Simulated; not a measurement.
# Sm4Zr3H6, PBE: a self-consistent calculation at fixed positions

Program: an electronic-structure code (development build), plane waves with its own PAW datasets. The cell is a stack of two films. It was generated, and needn't be a real material.

## Input

Lengths are in Å, energies in eV and positions fractional. Keys for the starting density, mixing and convergence are left out.

```yaml
crystal:
  lattice:
    - [3.446182, -0.000208, 0.002739]
    - [-1.08303, -3.19207, -0.000935]
    - [0.015712, 0.000457, 19.767615]
  atoms:
    - { symbol: Sm, position: [0.965548, 0.136866, 0.221446] }
    - { symbol: Sm, position: [0.910524, 0.126584, 0.523697] }
    - { symbol: Sm, position: [0.588477, 0.411405, 0.069471] }
    - { symbol: Sm, position: [0.663051, 0.446897, 0.373739] }
    - { symbol: Zr, position: [0.210238, 0.311238, 0.707408] }
    - { symbol: Zr, position: [0.653525, 0.793494, 0.831066] }
    - { symbol: Zr, position: [0.205361, 0.34734, 0.954534] }
    - { symbol: H, position: [0.651552, 0.372365, 0.648994] }
    - { symbol: H, position: [0.187465, 0.810754, 0.779207] }
    - { symbol: H, position: [0.674897, 0.324757, 0.894259] }
    - { symbol: H, position: [0.184697, 0.847951, 0.653545] }
    - { symbol: H, position: [0.741675, 0.388419, 0.774846] }
    - { symbol: H, position: [0.168523, 0.861934, 0.888681] }
kpoints:
  mp_grid: { grid: [6, 6, 1], shift: [0.5, 0.0, 0.5] }
magnetization:
  spin_polarized: false
scf:
  occupations: { method: fermi_dirac }
  lower_state_search: "off"
hamiltonian:
  pseudopotentials: { kind: paw }
  xc: pbe
basis:
  ecutwfc: 420
```

## Result

- Free energy: -45608.5302 eV per cell, -3508.3485 eV per atom (its zero depends on the PAW datasets)
- Energy extrapolated to zero smearing: -45607.0757 eV per cell
- Valence electrons: 106
- k-points at the start of the run: 18
- Spin: not polarised

Electrons near each atom are the smooth valence density's integral over a sphere (radii in Å: Sm 1.40, Zr 1.40, H 0.66). The spheres may overlap, only waves up to 11 Å⁻¹ are summed, and the values aren't ionic charges.

| Atom | Electrons |
|---|---|
| Sm 1 | 13.75 |
| Sm 2 | 13.72 |
| Sm 3 | 13.93 |
| Sm 4 | 13.76 |
| Zr 5 | 10.11 |
| Zr 6 | 10.27 |
| Zr 7 | 10.22 |
| H 8 | 0.67 |
| H 9 | 0.73 |
| H 10 | 0.71 |
| H 11 | 0.69 |
| H 12 | 0.72 |
| H 13 | 0.71 |

Long-wave Fourier components of the smooth valence density, as its integral over the cell times exp(-iG·r), in electrons:

| h k l | d, Å | Re | Im |
|---|---|---|---|
| 0 0 1 | 19.768 | 5.13 | -1.22 |
| 0 0 2 | 9.884 | 1.57 | 4.39 |
| 0 0 3 | 6.589 | -2.01 | -4.35 |
| 0 0 4 | 4.942 | 7.49 | -2.54 |
| 0 0 5 | 3.954 | -0.88 | 1.53 |
| 0 0 6 | 3.295 | -0.58 | -28.3 |
| 1 0 0 | 3.264 | 3.88 | 12.6 |
| 1 0 1 | 3.221 | 1.80 | -9.36 |
| 1 0 -1 | 3.219 | -22.1 | -5.22 |
| 0 1 0 | 3.192 | -8.61 | -25.9 |
| 0 1 -1 | 3.151 | 0.29 | -0.09 |
| 0 1 1 | 3.151 | -16.5 | 4.79 |
| 1 0 2 | 3.100 | -10.1 | -3.51 |
| 1 0 -2 | 3.098 | 2.17 | 9.79 |

This state isn't known to be the ground state.
